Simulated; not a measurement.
# YTl, r2SCAN: a self-consistent calculation at fixed positions

Program: an electronic-structure code (development build), plane waves with its own PAW datasets. The cell is a known structure type with other elements put in, at an estimated volume. It was generated, and needn't be a real material.

## Input

Lengths are in Å, energies in eV and positions fractional. Keys for the starting density, mixing and convergence are left out.

```yaml
crystal:
  lattice:
    - [0.0, 3.116031, 3.116031]
    - [3.116031, 0.0, 3.116031]
    - [3.116031, 3.116031, 0.0]
  atoms:
    - { symbol: "Y", position: [0.0, 0.0, 0.0] }
    - { symbol: Tl, position: [0.5, 0.5, 0.5] }
kpoints:
  mp_grid: { grid: [5, 5, 5], shift: [0.0, 0.0, 0.0] }
magnetization:
  spin_polarized: false
scf:
  occupations: { method: fermi_dirac }
  lower_state_search: "off"
hamiltonian:
  pseudopotentials: { kind: paw }
  xc: r2scan
basis:
  ecutwfc: 500
```

## Result

- Free energy: -15318.7757 eV per cell, -7659.3878 eV per atom (its zero depends on the PAW datasets)
- Energy extrapolated to zero smearing: -15318.7204 eV per cell
- Valence electrons: 24
- k-points at the start of the run: 10
- Spin: not polarised

Electrons near each atom are the smooth valence density's integral over a sphere (radii in Å: Y 1.40, Tl 1.40). The spheres may overlap, only waves up to 11 Å⁻¹ are summed, and the values aren't ionic charges.

| Atom | Electrons |
|---|---|
| Y 1 | 8.77 |
| Tl 2 | 11.48 |

Long-wave Fourier components of the smooth valence density, as its integral over the cell times exp(-iG·r), in electrons:

| h k l | d, Å | Re | Im |
|---|---|---|---|
| 0 0 1 | 3.598 | -2.02 | 0.00 |
| 0 1 0 | 3.598 | -2.02 | 0.00 |
| 1 0 0 | 3.598 | -2.02 | 0.00 |
| 1 1 1 | 3.598 | -2.02 | 0.00 |
| 0 1 1 | 3.116 | 12.5 | 0.00 |
| 1 0 1 | 3.116 | 12.5 | 0.00 |
| 1 1 0 | 3.116 | 12.5 | 0.00 |
| 0 1 -1 | 2.203 | 7.93 | 0.00 |
| 1 0 -1 | 2.203 | 7.93 | 0.00 |
| 1 1 2 | 2.203 | 7.93 | 0.00 |
| 1 2 1 | 2.203 | 7.93 | 0.00 |
| 1 -1 0 | 2.203 | 7.93 | 0.00 |
| 2 1 1 | 2.203 | 7.93 | 0.00 |
| 0 1 2 | 1.879 | -0.77 | 0.00 |

This state isn't known to be the ground state.
